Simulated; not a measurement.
# CdRbF6, r2SCAN: a self-consistent calculation at fixed positions

Program: an electronic-structure code (development build), plane waves with its own PAW datasets. The cell is a known structure type with other elements put in, then strained and with its atoms displaced. It was generated, and needn't be a real material.

## Input

Lengths are in Å, energies in eV and positions fractional. Keys for the starting density, mixing and convergence are left out.

```yaml
crystal:
  lattice:
    - [3.871397, 2.210129, 2.63022]
    - [-3.838298, 2.209648, 2.582093]
    - [0.016133, -4.449437, 2.631257]
  atoms:
    - { symbol: Cd, position: [0.013031, 0.995292, 0.011265] }
    - { symbol: Rb, position: [0.495402, 0.477946, 0.499402] }
    - { symbol: F, position: [0.707856, 0.786007, 0.105909] }
    - { symbol: F, position: [0.089771, 0.699525, 0.78198] }
    - { symbol: F, position: [0.782513, 0.091961, 0.707435] }
    - { symbol: F, position: [0.301549, 0.216625, 0.912228] }
    - { symbol: F, position: [0.898049, 0.296015, 0.209396] }
    - { symbol: F, position: [0.228662, 0.906056, 0.282287] }
kpoints:
  mp_grid: { grid: [4, 4, 4], shift: [0.5, 0.0, 0.5] }
magnetization:
  spin_polarized: false
scf:
  occupations: { method: fermi_dirac }
  lower_state_search: "off"
hamiltonian:
  pseudopotentials: { kind: paw }
  xc: r2scan
basis:
  ecutwfc: 500
```

## Result

- Free energy: -16398.6085 eV per cell, -2049.8261 eV per atom (its zero depends on the PAW datasets)
- Energy extrapolated to zero smearing: -16398.5015 eV per cell
- Valence electrons: 71
- k-points at the start of the run: 32
- Spin: not polarised

Electrons near each atom are the smooth valence density's integral over a sphere (radii in Å: Cd 1.40, Rb 1.40, F 0.96). The spheres may overlap, only waves up to 11 Å⁻¹ are summed, and the values aren't ionic charges.

| Atom | Electrons |
|---|---|
| Cd 1 | 19.83 |
| Rb 2 | 7.44 |
| F 3 | 6.63 |
| F 4 | 6.64 |
| F 5 | 6.60 |
| F 6 | 6.64 |
| F 7 | 6.63 |
| F 8 | 6.69 |

Long-wave Fourier components of the smooth valence density, as its integral over the cell times exp(-iG·r), in electrons:

| h k l | d, Å | Re | Im |
|---|---|---|---|
| 1 0 0 | 5.100 | 19.2 | -1.09 |
| 0 0 1 | 5.095 | 20.7 | -1.80 |
| 0 1 0 | 5.045 | 20.0 | -0.43 |
| 1 -1 0 | 3.855 | 16.5 | -2.51 |
| 1 0 -1 | 3.848 | 17.6 | -1.09 |
| 0 1 -1 | 3.847 | 17.3 | 2.09 |
| 1 0 1 | 3.402 | 19.3 | -1.72 |
| 0 1 1 | 3.370 | 19.7 | -0.78 |
| 1 1 0 | 3.368 | 18.6 | 0.46 |
| 1 -1 1 | 3.086 | 15.6 | -2.52 |
| 1 -1 -1 | 3.062 | 16.0 | -0.66 |
| 1 1 -1 | 3.057 | 17.5 | -0.71 |
| 1 1 1 | 2.614 | -17.4 | -1.95 |
| 2 0 0 | 2.550 | 0.90 | -0.32 |

This state isn't known to be the ground state.
